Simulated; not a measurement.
# C2F2H2, revPBE0: a self-consistent calculation at fixed positions

Program: an electronic-structure code (development build), plane waves with its own PAW datasets. The system is an isolated atom, molecule or cluster in a periodic box.

## Input

Lengths are in Å, energies in eV and positions fractional. Keys for the starting density, mixing and convergence are left out.

```yaml
crystal:
  lattice:
    - [12.471465, 0.0, 0.0]
    - [0.0, 12.181444, 0.0]
    - [0.0, 0.0, 12.486276]
  atoms:
    - { symbol: C, position: [0.497495822, 0.475366911, 0.539967224] }
    - { symbol: C, position: [0.485364124, 0.536147268, 0.449551581] }
    - { symbol: F, position: [0.414513362, 0.419326896, 0.575837878] }
    - { symbol: F, position: [0.590424454, 0.477046013, 0.590910298] }
    - { symbol: H, position: [0.552188613, 0.580673104, 0.417954767] }
    - { symbol: H, position: [0.409575546, 0.535321242, 0.409089702] }
kpoints:
  mp_grid: { grid: [1, 1, 1], shift: [0, 0, 0] }
magnetization:
  spin_polarized: false
scf:
  occupations: { method: gaussian, width: 0.0471 }
hamiltonian:
  pseudopotentials: { kind: paw }
  xc: revpbe0
basis:
  ecutwfc: 420
```

## Result

- Free energy: -2152.4571 eV per cell, -358.7429 eV per atom (its zero depends on the PAW datasets)
- Valence electrons: 24
- k-points at the start of the run: 1
- Spin: not polarised

Electrons near each atom are the smooth valence density's integral over a sphere (radii in Å: C 1.06, F 0.96, H 0.66). The spheres may overlap, only waves up to 11 Å⁻¹ are summed, and the values aren't ionic charges.

| Atom | Electrons |
|---|---|
| C 1 | 5.41 |
| C 2 | 4.62 |
| F 3 | 6.89 |
| F 4 | 6.88 |
| H 5 | 0.89 |
| H 6 | 0.89 |

Long-wave Fourier components of the smooth valence density, as its integral over the cell times exp(-iG·r), in electrons:

| h k l | d, Å | Re | Im |
|---|---|---|---|
| 0 0 1 | 12.486 | -21.0 | 5.68 |
| 1 0 0 | 12.472 | -21.2 | -0.44 |
| 0 1 0 | 12.181 | -22.2 | -3.40 |
| 1 0 1 | 8.824 | 18.0 | -4.09 |
| 1 0 -1 | 8.824 | 19.2 | 5.22 |
| 0 1 1 | 8.719 | 22.1 | -2.31 |
| 0 1 -1 | 8.719 | 16.6 | 8.16 |
| 1 1 0 | 8.714 | 18.4 | 2.80 |
| 1 -1 0 | 8.714 | 20.7 | -2.75 |
| 1 1 1 | 7.146 | -17.8 | 1.20 |
| 1 1 -1 | 7.146 | -14.5 | -6.37 |
| 1 -1 1 | 7.146 | -15.0 | 6.98 |
| 1 -1 -1 | 7.146 | -21.3 | -2.61 |
| 0 0 2 | 6.243 | 13.2 | -9.34 |

This state isn't known to be the ground state.
